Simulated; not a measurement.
# MnScF6, r2SCAN +U: a self-consistent calculation at fixed positions

Program: an electronic-structure code (development build), plane waves with its own PAW datasets. The cell is a known structure type with other elements put in, then strained and with its atoms displaced. It was generated, and needn't be a real material.

## Input

Lengths are in Å, energies in eV and positions fractional. Keys for the starting density, mixing and convergence are left out.

```yaml
crystal:
  lattice:
    - [5.520518, 0.088253, 0.125168]
    - [-2.68383, 4.762339, -0.03306]
    - [0.060609, -3.173921, 4.82163]
  atoms:
    - { symbol: Mn, position: [0.497281, 0.002258, 0.502286] }
    - { symbol: Sc, position: [0.983715, 0.990643, 0.000935] }
    - { symbol: F, position: [0.34601, 0.485988, 0.246686] }
    - { symbol: F, position: [0.767167, 0.104737, 0.245128] }
    - { symbol: F, position: [0.131133, 0.889291, 0.233721] }
    - { symbol: F, position: [0.652492, 0.515777, 0.755771] }
    - { symbol: F, position: [0.237066, 0.891464, 0.751466] }
    - { symbol: F, position: [0.854393, 0.098238, 0.760372] }
kpoints:
  mp_grid: { grid: [4, 5, 4], shift: [0.0, 0.5, 0.5] }
magnetization:
  spin_polarized: true
scf:
  occupations: { method: fermi_dirac, width: 0.0589 }
hamiltonian:
  pseudopotentials: { kind: paw }
  xc: r2scan
  hubbard:
    projectors: all-electron-ortho-atomic
    sites: [{ species: Mn, l: d, u_eff: 3.06 }]
basis:
  ecutwfc: 500
```

## Result

- Free energy: -10911.0659 eV per cell, -1363.8832 eV per atom (its zero depends on the PAW datasets)
- Energy extrapolated to zero smearing: -10911.0646 eV per cell
- Valence electrons: 68
- k-points at the start of the run: 40
- Spin: collinear
- Total spin moment of the cell: about 4.0 μB

Electrons near each atom are the smooth valence density's integral over a sphere (radii in Å: Mn 1.40, Sc 1.40, F 0.96). The spheres may overlap, only waves up to 11 Å⁻¹ are summed, and the values aren't ionic charges. The spin moments are the program's own, from other spheres that don't overlap.

| Atom | Electrons | Spin moment, μB |
|---|---|---|
| Mn 1 | 13.62 | 3.81 |
| Sc 2 | 10.15 | 0.00 |
| F 3 | 6.67 | -0.13 |
| F 4 | 6.75 | -0.02 |
| F 5 | 6.73 | 0.00 |
| F 6 | 6.70 | -0.08 |
| F 7 | 6.71 | -0.04 |
| F 8 | 6.73 | 0.01 |

Eigenvalues of the Hubbard occupation matrices (spin up; spin down):

- Mn 1 3d: 0.50 0.99 0.99 0.99 0.99; 0.03 0.03 0.03 0.09 0.11

Long-wave Fourier components of the smooth valence density, as its integral over the cell times exp(-iG·r), in electrons:

| h k l | d, Å | Re | Im |
|---|---|---|---|
| 0 0 1 | 4.837 | -2.31 | 0.16 |
| 1 0 0 | 4.663 | -1.81 | 0.94 |
| 0 1 -1 | 4.546 | -2.01 | 0.36 |
| 1 -1 0 | 4.444 | -2.17 | 0.24 |
| 0 1 0 | 4.027 | 26.2 | 0.86 |
| 1 -1 1 | 4.018 | 26.4 | 0.03 |
| 1 0 -1 | 3.949 | 26.4 | 1.86 |
| 1 0 1 | 2.971 | 10.1 | 0.12 |
| 0 1 -2 | 2.880 | 8.76 | 0.75 |
| 1 -1 -1 | 2.831 | 9.34 | 0.79 |
| 1 1 -1 | 2.808 | 2.08 | 1.40 |
| 2 -1 0 | 2.757 | 1.01 | 1.32 |
| 1 -2 1 | 2.732 | 1.93 | 0.15 |
| 1 -1 2 | 2.510 | -6.00 | 0.08 |

This state isn't known to be the ground state.
